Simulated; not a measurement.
# CsHgF3, PBE: a self-consistent calculation at fixed positions

Program: an electronic-structure code (development build), plane waves with its own PAW datasets. The cell is strained, with displaced atoms. It was generated, and needn't be a real material.

## Input

Lengths are in Å, energies in eV and positions fractional. Keys for the starting density, mixing and convergence are left out.

```yaml
crystal:
  lattice:
    - [4.581392, -0.000431, 0.000437]
    - [-0.000431, 4.58126, -0.000708]
    - [0.000437, -0.000708, 4.580982]
  atoms:
    - { symbol: Cs, position: [0.051811, 0.00022, 0.919885] }
    - { symbol: Hg, position: [0.506878, 0.458795, 0.482083] }
    - { symbol: F, position: [0.01441, 0.501045, 0.49384] }
    - { symbol: F, position: [0.512836, 0.025894, 0.491224] }
    - { symbol: F, position: [0.53868, 0.536312, 0.988631] }
kpoints:
  mp_grid: { grid: [4, 4, 4], shift: [0.5, 0.5, 0.5] }
magnetization:
  spin_polarized: false
scf:
  occupations: { method: methfessel_paxton, width: 0.1285 }
  lower_state_search: "off"
hamiltonian:
  pseudopotentials: { kind: paw }
  xc: pbe
basis:
  ecutwfc: 420
```

## Result

- Free energy: -21910.3403 eV per cell, -4382.0681 eV per atom (its zero depends on the PAW datasets)
- Energy extrapolated to zero smearing: -21910.3403 eV per cell
- Valence electrons: 50
- k-points at the start of the run: 32
- Spin: not polarised

Electrons near each atom are the smooth valence density's integral over a sphere (radii in Å: Cs 1.40, Hg 1.40, F 0.96). The spheres may overlap, only waves up to 11 Å⁻¹ are summed, and the values aren't ionic charges.

| Atom | Electrons |
|---|---|
| Cs 1 | 6.70 |
| Hg 2 | 18.54 |
| F 3 | 6.66 |
| F 4 | 6.72 |
| F 5 | 6.65 |

Long-wave Fourier components of the smooth valence density, as the integral over the cell of the density times exp(-iG·r), in electrons:

| h k l | d, Å | Re | Im |
|---|---|---|---|
| 1 0 0 | 4.581 | -17.0 | 0.44 |
| 0 1 0 | 4.581 | -16.3 | -3.61 |
| 0 0 1 | 4.581 | -17.5 | 0.68 |
| 0 1 -1 | 3.240 | 10.8 | 2.92 |
| 1 -1 0 | 3.240 | 10.2 | -5.10 |
| 1 0 1 | 3.240 | 10.9 | 2.66 |
| 1 1 0 | 3.239 | 10.0 | 1.04 |
| 1 0 -1 | 3.239 | 9.92 | -2.85 |
| 0 1 1 | 3.239 | 9.74 | 8.15 |
| 1 -1 1 | 2.646 | 6.44 | 3.25 |
| 1 1 -1 | 2.645 | 4.67 | -7.61 |
| 1 1 1 | 2.645 | 6.40 | -6.46 |
| 1 -1 -1 | 2.645 | 6.51 | 1.94 |
| 2 0 0 | 2.291 | 23.6 | -5.28 |

This state isn't known to be the ground state.
